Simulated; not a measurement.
# TiCs2In6, a composed functional: a self-consistent calculation at fixed positions

Program: an electronic-structure code (development build), plane waves with its own PAW datasets. The cell is a known structure type with other elements put in, at an estimated volume. It was generated, and needn't be a real material.

## Input

Lengths are in Å, energies in eV and positions fractional. Keys for the starting density, mixing and convergence are left out.

```yaml
crystal:
  lattice:
    - [0.0, 5.020146, 5.020146]
    - [5.020146, 0.0, 5.020146]
    - [5.020146, 5.020146, 0.0]
  atoms:
    - { symbol: Ti, position: [0.0, 0.0, 0.0] }
    - { symbol: Cs, position: [0.25, 0.25, 0.25] }
    - { symbol: Cs, position: [0.75, 0.75, 0.75] }
    - { symbol: In, position: [0.77, 0.23, 0.23] }
    - { symbol: In, position: [0.23, 0.77, 0.23] }
    - { symbol: In, position: [0.23, 0.77, 0.77] }
    - { symbol: In, position: [0.77, 0.23, 0.77] }
    - { symbol: In, position: [0.23, 0.23, 0.77] }
    - { symbol: In, position: [0.77, 0.77, 0.23] }
kpoints:
  mp_grid: { grid: [3, 3, 3], shift: [0.0, 0.0, 0.0] }
magnetization:
  spin_polarized: false
scf:
  occupations: { method: methfessel_paxton, width: 0.0449 }
  lower_state_search: "off"
hamiltonian:
  pseudopotentials: { kind: paw }
  xc: { exchange: r2scan, correlation: pbesol }
basis:
  ecutwfc: 500
```

## Result

- Free energy: -47617.2490 eV per cell, -5290.8054 eV per atom (its zero depends on the PAW datasets)
- Energy extrapolated to zero smearing: -47617.2461 eV per cell
- Valence electrons: 108
- k-points at the start of the run: 4
- Spin: not polarised

Electrons near each atom are the smooth valence density's integral over a sphere (radii in Å: Ti 1.40, Cs 1.40, In 1.40). The spheres may overlap, only waves up to 11 Å⁻¹ are summed, and the values aren't ionic charges.

| Atom | Electrons |
|---|---|
| Ti 1 | 12.27 |
| Cs 2 | 6.79 |
| Cs 3 | 6.79 |
| In 4 | 11.59 |
| In 5 | 11.59 |
| In 6 | 11.59 |
| In 7 | 11.59 |
| In 8 | 11.59 |
| In 9 | 11.59 |

Long-wave Fourier components of the smooth valence density, as its integral over the cell times exp(-iG·r), in electrons:

| h k l | d, Å | Re | Im |
|---|---|---|---|
| 0 0 1 | 5.797 | 18.7 | 0.00 |
| 0 1 0 | 5.797 | 18.7 | 0.00 |
| 1 0 0 | 5.797 | 18.7 | 0.00 |
| 1 1 1 | 5.797 | 18.7 | 0.00 |
| 0 1 1 | 5.020 | 20.0 | 0.00 |
| 1 0 1 | 5.020 | 20.0 | 0.00 |
| 1 1 0 | 5.020 | 20.0 | 0.00 |
| 0 1 -1 | 3.550 | 0.36 | 0.00 |
| 1 0 -1 | 3.550 | 0.36 | 0.00 |
| 1 1 2 | 3.550 | 0.36 | 0.00 |
| 1 2 1 | 3.550 | 0.36 | 0.00 |
| 1 -1 0 | 3.550 | 0.36 | 0.00 |
| 2 1 1 | 3.550 | 0.36 | 0.00 |
| 0 1 2 | 3.027 | 5.54 | 0.00 |

This state isn't known to be the ground state.
